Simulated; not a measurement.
# PdHgCl6Cs2, PBE: a self-consistent calculation at fixed positions

Program: an electronic-structure code (development build), plane waves with its own PAW datasets. The cell is strained, with displaced atoms. It was generated, and needn't be a real material.

## Input

Lengths are in Å, energies in eV and positions fractional. Keys for the starting density, mixing and convergence are left out.

```yaml
crystal:
  lattice:
    - [0.007067, 7.388324, 0.016249]
    - [7.385389, 0.007067, 0.057091]
    - [3.654463, 3.685808, -5.298262]
  atoms:
    - { symbol: Pd, position: [0.998192, 0.011093, 0.997909] }
    - { symbol: Hg, position: [0.507711, 0.482959, 0.039982] }
    - { symbol: Cl, position: [0.298567, 0.316305, 0.380594] }
    - { symbol: Cl, position: [0.697361, 0.715748, 0.550607] }
    - { symbol: Cs, position: [0.735599, 0.225638, 0.514085] }
    - { symbol: Cs, position: [0.233319, 0.747833, 0.496162] }
    - { symbol: Cl, position: [0.240724, 0.22973, 0.96141] }
    - { symbol: Cl, position: [0.21899, 0.808128, 0.959483] }
    - { symbol: Cl, position: [0.78858, 0.820503, 0.997947] }
    - { symbol: Cl, position: [0.794468, 0.234075, 0.996898] }
kpoints:
  mp_grid: { grid: [3, 3, 4], shift: [0.0, 0.5, 0.0] }
magnetization:
  spin_polarized: false
scf:
  occupations: { method: fermi_dirac }
  lower_state_search: "off"
hamiltonian:
  pseudopotentials: { kind: paw }
  xc: pbe
total_charge: -2
basis:
  ecutwfc: 420
```

## Result

- Free energy: -38597.6167 eV per cell, -3859.7617 eV per atom (its zero depends on the PAW datasets)
- Energy extrapolated to zero smearing: -38597.5897 eV per cell
- Valence electrons: 100
- k-points at the start of the run: 19
- Spin: not polarised

Electrons near each atom are the smooth valence density's integral over a sphere (radii in Å: Pd 1.40, Hg 1.40, Cl 1.28, Cs 1.40). The spheres may overlap, only waves up to 11 Å⁻¹ are summed, and the values aren't ionic charges.

| Atom | Electrons |
|---|---|
| Pd 1 | 18.05 |
| Hg 2 | 19.36 |
| Cl 3 | 7.25 |
| Cl 4 | 6.25 |
| Cs 5 | 6.72 |
| Cs 6 | 6.72 |
| Cl 7 | 6.39 |
| Cl 8 | 6.40 |
| Cl 9 | 6.50 |
| Cl 10 | 6.40 |

Long-wave Fourier components of the smooth valence density, as its integral over the cell times exp(-iG·r), in electrons:

| h k l | d, Å | Re | Im |
|---|---|---|---|
| 0 1 0 | 6.117 | 1.84 | -3.31 |
| 1 0 0 | 6.087 | -0.55 | 0.81 |
| 1 0 1 | 6.061 | 3.26 | 5.33 |
| 0 1 1 | 6.028 | 1.95 | 1.10 |
| 0 0 1 | 5.334 | 33.0 | -2.55 |
| 1 1 1 | 5.228 | 33.0 | -3.52 |
| 1 -1 0 | 5.218 | 32.6 | -0.41 |
| 1 1 0 | 3.760 | 30.0 | 2.62 |
| 1 -1 1 | 3.745 | 29.3 | -7.12 |
| 1 -1 -1 | 3.716 | 28.7 | 3.26 |
| 1 1 2 | 3.708 | 28.6 | -7.60 |
| 2 0 1 | 3.694 | 28.1 | -0.87 |
| 0 2 1 | 3.692 | 29.6 | 1.43 |
| 0 1 -1 | 3.224 | 8.36 | -8.63 |

This state isn't known to be the ground state.
